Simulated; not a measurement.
# F11NaZr2Ag, PBE: a self-consistent calculation at fixed positions

Program: an electronic-structure code (development build), plane waves with its own PAW datasets. The cell is a slab in vacuum. It was generated, and needn't be a real material.

## Input

Lengths are in Å, energies in eV and positions fractional. Keys for the starting density, mixing and convergence are left out.

```yaml
crystal:
  lattice:
    - [7.999523, 0.0, 0.0]
    - [-3.997307, 8.143156, 0.0]
    - [0.0, 0.0, 12.294145]
  atoms:
    - { symbol: F, position: [0.678952, 0.346279, 0.058679] }
    - { symbol: F, position: [0.470629, 0.824927, 0.044082] }
    - { symbol: F, position: [0.596912, 0.589024, 0.134904] }
    - { symbol: F, position: [0.048183, 0.081606, 0.240458] }
    - { symbol: Na, position: [0.063823, 0.069114, 0.038612] }
    - { symbol: F, position: [0.081338, 0.591292, 0.04939] }
    - { symbol: F, position: [0.878012, 0.574968, 0.212604] }
    - { symbol: F, position: [0.764335, 0.095292, 0.174028] }
    - { symbol: Zr, position: [0.808675, 0.582878, 0.051736] }
    - { symbol: Zr, position: [0.354259, 0.586286, 0.046201] }
    - { symbol: F, position: [0.931363, 0.818309, 0.05562] }
    - { symbol: F, position: [0.216885, 0.34952, 0.047703] }
    - { symbol: F, position: [0.29151, 0.595561, 0.206227] }
    - { symbol: F, position: [0.329407, 0.067414, 0.172707] }
    - { symbol: Ag, position: [0.591318, 0.078914, 0.048962] }
kpoints:
  mp_grid: { grid: [3, 3, 1], shift: [0.0, 0.0, 0.0] }
magnetization:
  spin_polarized: false
scf:
  occupations: { method: fermi_dirac }
  lower_state_search: "off"
hamiltonian:
  pseudopotentials: { kind: paw }
  xc: pbe
basis:
  ecutwfc: 420
```

## Result

- Free energy: -26339.5402 eV per cell, -1755.9693 eV per atom (its zero depends on the PAW datasets)
- Energy extrapolated to zero smearing: -26339.3874 eV per cell
- Valence electrons: 129
- k-points at the start of the run: 5
- Spin: not polarised

Electrons near each atom are the smooth valence density's integral over a sphere (radii in Å: F 0.96, Na 1.40, Zr 1.40, Ag 1.40). The spheres may overlap, only waves up to 11 Å⁻¹ are summed, and the values aren't ionic charges.

| Atom | Electrons |
|---|---|
| F 1 | 6.74 |
| F 2 | 6.76 |
| F 3 | 6.72 |
| F 4 | 6.41 |
| Na 5 | 8.31 |
| F 6 | 6.71 |
| F 7 | 6.61 |
| F 8 | 6.57 |
| Zr 9 | 10.48 |
| Zr 10 | 10.27 |
| F 11 | 6.75 |
| F 12 | 6.72 |
| F 13 | 6.61 |
| F 14 | 6.49 |
| Ag 15 | 17.99 |

Long-wave Fourier components of the smooth valence density, as the integral over the cell of the density times exp(-iG·r), in electrons:

| h k l | d, Å | Re | Im |
|---|---|---|---|
| 0 0 1 | 12.294 | 94.5 | -64.2 |
| 0 1 0 | 8.143 | -1.64 | 3.71 |
| 1 0 0 | 7.181 | -4.09 | 6.12 |
| 1 -1 0 | 7.179 | -6.02 | 1.48 |
| 0 1 1 | 6.789 | -1.29 | 4.06 |
| 0 1 -1 | 6.789 | -3.45 | 3.36 |
| 1 0 1 | 6.201 | -6.51 | 5.14 |
| 1 0 -1 | 6.201 | -11.2 | 8.13 |
| 1 -1 1 | 6.200 | -8.67 | 0.97 |
| 1 -1 -1 | 6.200 | -7.99 | 1.44 |
| 0 0 2 | 6.147 | 35.8 | -69.6 |
| 0 1 2 | 4.906 | 0.81 | 5.18 |
| 0 1 -2 | 4.906 | -4.25 | -0.01 |
| 1 0 2 | 4.670 | -3.57 | 12.8 |

This state isn't known to be the ground state.
